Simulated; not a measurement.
# S4Nb2Te2Li2Pt2B4, r2SCAN: a self-consistent calculation at fixed positions

Program: an electronic-structure code (development build), plane waves with its own PAW datasets. The cell is a stack of two films. It was generated, and needn't be a real material.

## Input

Lengths are in Å, energies in eV and positions fractional. Keys for the starting density, mixing and convergence are left out.

```yaml
crystal:
  lattice:
    - [3.460935, 0.017207, 0.062777]
    - [-1.745369, -3.119274, -0.042171]
    - [0.42491, 0.084268, 22.923683]
  atoms:
    - { symbol: S, position: [0.186828, 0.511596, 0.051759] }
    - { symbol: S, position: [0.145503, 0.506014, 0.39846] }
    - { symbol: S, position: [0.20229, 0.523161, 0.175837] }
    - { symbol: S, position: [0.169468, 0.52729, 0.524228] }
    - { symbol: Nb, position: [0.832935, 0.83921, 0.117803] }
    - { symbol: Nb, position: [0.507816, 0.222713, 0.462555] }
    - { symbol: Te, position: [0.185009, 0.523219, 0.630359] }
    - { symbol: Te, position: [0.168402, 0.554377, 0.292405] }
    - { symbol: Li, position: [0.470373, 0.924158, 0.759221] }
    - { symbol: Li, position: [0.171784, 0.268239, 0.898519] }
    - { symbol: Pt, position: [0.759571, 0.579588, 0.825464] }
    - { symbol: Pt, position: [0.496412, 0.937873, 0.956114] }
    - { symbol: B, position: [0.20206, 0.270128, 0.803688] }
    - { symbol: B, position: [0.830288, 0.604413, 0.931878] }
    - { symbol: B, position: [0.843547, 0.616649, 0.731636] }
    - { symbol: B, position: [0.491407, 0.937251, 0.869051] }
kpoints:
  mp_grid: { grid: [6, 6, 1], shift: [0.5, 0.5, 0.0] }
magnetization:
  spin_polarized: false
scf:
  occupations: { method: fermi_dirac }
  lower_state_search: "off"
hamiltonian:
  pseudopotentials: { kind: paw }
  xc: r2scan
basis:
  ecutwfc: 500
```

## Result

- Free energy: -52849.4361 eV per cell, -3303.0898 eV per atom (its zero depends on the PAW datasets)
- Energy extrapolated to zero smearing: -52849.3520 eV per cell
- Valence electrons: 136
- k-points at the start of the run: 18
- Spin: not polarised

Electrons near each atom are the smooth valence density's integral over a sphere (radii in Å: S 1.32, Nb 1.40, Te 1.40, Li 1.40, Pt 1.40, B 1.15). The spheres may overlap, only waves up to 11 Å⁻¹ are summed, and the values aren't ionic charges.

| Atom | Electrons |
|---|---|
| S 1 | 5.51 |
| S 2 | 5.60 |
| S 3 | 5.63 |
| S 4 | 5.64 |
| Nb 5 | 11.47 |
| Nb 6 | 11.46 |
| Te 7 | 13.96 |
| Te 8 | 14.01 |
| Li 9 | 3.81 |
| Li 10 | 4.51 |
| Pt 11 | 18.01 |
| Pt 12 | 17.53 |
| B 13 | 3.44 |
| B 14 | 3.05 |
| B 15 | 2.47 |
| B 16 | 3.14 |

Long-wave Fourier components of the smooth valence density, as its integral over the cell times exp(-iG·r), in electrons:

| h k l | d, Å | Re | Im |
|---|---|---|---|
| 0 0 1 | 22.912 | 12.9 | 9.42 |
| 0 0 2 | 11.456 | 5.36 | 13.8 |
| 0 0 3 | 7.637 | -8.48 | 6.38 |
| 0 0 4 | 5.728 | -8.82 | -2.65 |
| 0 0 5 | 4.582 | -3.16 | -7.49 |
| 0 0 6 | 3.819 | 8.95 | 44.8 |
| 0 0 7 | 3.273 | -0.95 | 9.48 |
| 0 1 0 | 3.111 | -23.6 | 14.2 |
| 0 1 -1 | 3.085 | 17.7 | 16.1 |
| 0 1 1 | 3.079 | 15.5 | 13.2 |
| 1 -1 0 | 3.035 | -17.7 | 10.7 |
| 1 -1 1 | 3.023 | 16.3 | 1.02 |
| 1 0 0 | 3.011 | -1.29 | -10.3 |
| 0 1 -2 | 3.007 | 14.1 | -9.80 |

This state isn't known to be the ground state.
